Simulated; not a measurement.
# F6NiSn, a composed functional: a self-consistent calculation at fixed positions

Program: an electronic-structure code (development build), plane waves with its own PAW datasets. The cell is a known structure type with other elements put in, then strained and with its atoms displaced. It was generated, and needn't be a real material.

## Input

Lengths are in Å, energies in eV and positions fractional. Keys for the starting density, mixing and convergence are left out.

```yaml
crystal:
  lattice:
    - [5.170765, -0.074586, 0.088674]
    - [-2.649976, 4.550212, 0.003898]
    - [-2.528039, 1.591142, 4.43655]
  atoms:
    - { symbol: F, position: [0.428235, 0.959756, 0.240889] }
    - { symbol: F, position: [0.000482, 0.210451, 0.221268] }
    - { symbol: F, position: [0.820033, 0.596207, 0.230577] }
    - { symbol: F, position: [0.60416, 0.034773, 0.762927] }
    - { symbol: F, position: [0.986736, 0.798148, 0.755183] }
    - { symbol: F, position: [0.161921, 0.429925, 0.736339] }
    - { symbol: Ni, position: [0.505474, 0.514382, 0.479146] }
    - { symbol: Sn, position: [0.991372, 0.991038, 0.008816] }
kpoints:
  mp_grid: { grid: [4, 4, 4], shift: [0.0, 0.5, 0.0] }
magnetization:
  spin_polarized: false
scf:
  occupations: { method: fermi_dirac, width: 0.0228 }
  lower_state_search: "off"
hamiltonian:
  pseudopotentials: { kind: paw }
  xc: { exchange: r2scan, correlation: pbesol }
basis:
  ecutwfc: 500
```

## Result

- Free energy: -16762.9303 eV per cell, -2095.3663 eV per atom (its zero depends on the PAW datasets)
- Energy extrapolated to zero smearing: -16762.9024 eV per cell
- Valence electrons: 74
- k-points at the start of the run: 32
- Spin: not polarised

Electrons near each atom are the smooth valence density's integral over a sphere (radii in Å: F 0.96, Ni 1.38, Sn 1.40). The spheres may overlap, only waves up to 11 Å⁻¹ are summed, and the values aren't ionic charges.

| Atom | Electrons |
|---|---|
| F 1 | 6.71 |
| F 2 | 6.75 |
| F 3 | 6.85 |
| F 4 | 6.78 |
| F 5 | 6.71 |
| F 6 | 6.73 |
| Ni 7 | 16.49 |
| Sn 8 | 13.27 |

Long-wave Fourier components of the smooth valence density, as the integral over the cell of the density times exp(-iG·r), in electrons:

| h k l | d, Å | Re | Im |
|---|---|---|---|
| 0 0 1 | 4.462 | -2.47 | -2.37 |
| 1 -1 -1 | 4.275 | -0.91 | 1.84 |
| 1 0 0 | 4.257 | 2.81 | 2.98 |
| 0 1 0 | 4.246 | -0.27 | 2.93 |
| 1 -1 0 | 3.793 | 16.5 | 2.54 |
| 0 1 1 | 3.780 | 22.1 | 0.21 |
| 1 0 -1 | 3.625 | 20.1 | -1.45 |
| 1 0 1 | 2.724 | 23.9 | 3.46 |
| 1 -1 -2 | 2.669 | 24.6 | -2.33 |
| 0 1 -1 | 2.659 | 22.7 | -2.08 |
| 1 -2 -1 | 2.633 | 4.61 | -0.98 |
| 2 -1 -1 | 2.583 | 8.11 | 1.05 |
| 1 1 0 | 2.567 | 6.11 | 0.05 |
| 1 -1 1 | 2.326 | -8.74 | -3.10 |

This state isn't known to be the ground state. Spin polarisation was switched off, and a magnetic state may lie much lower.
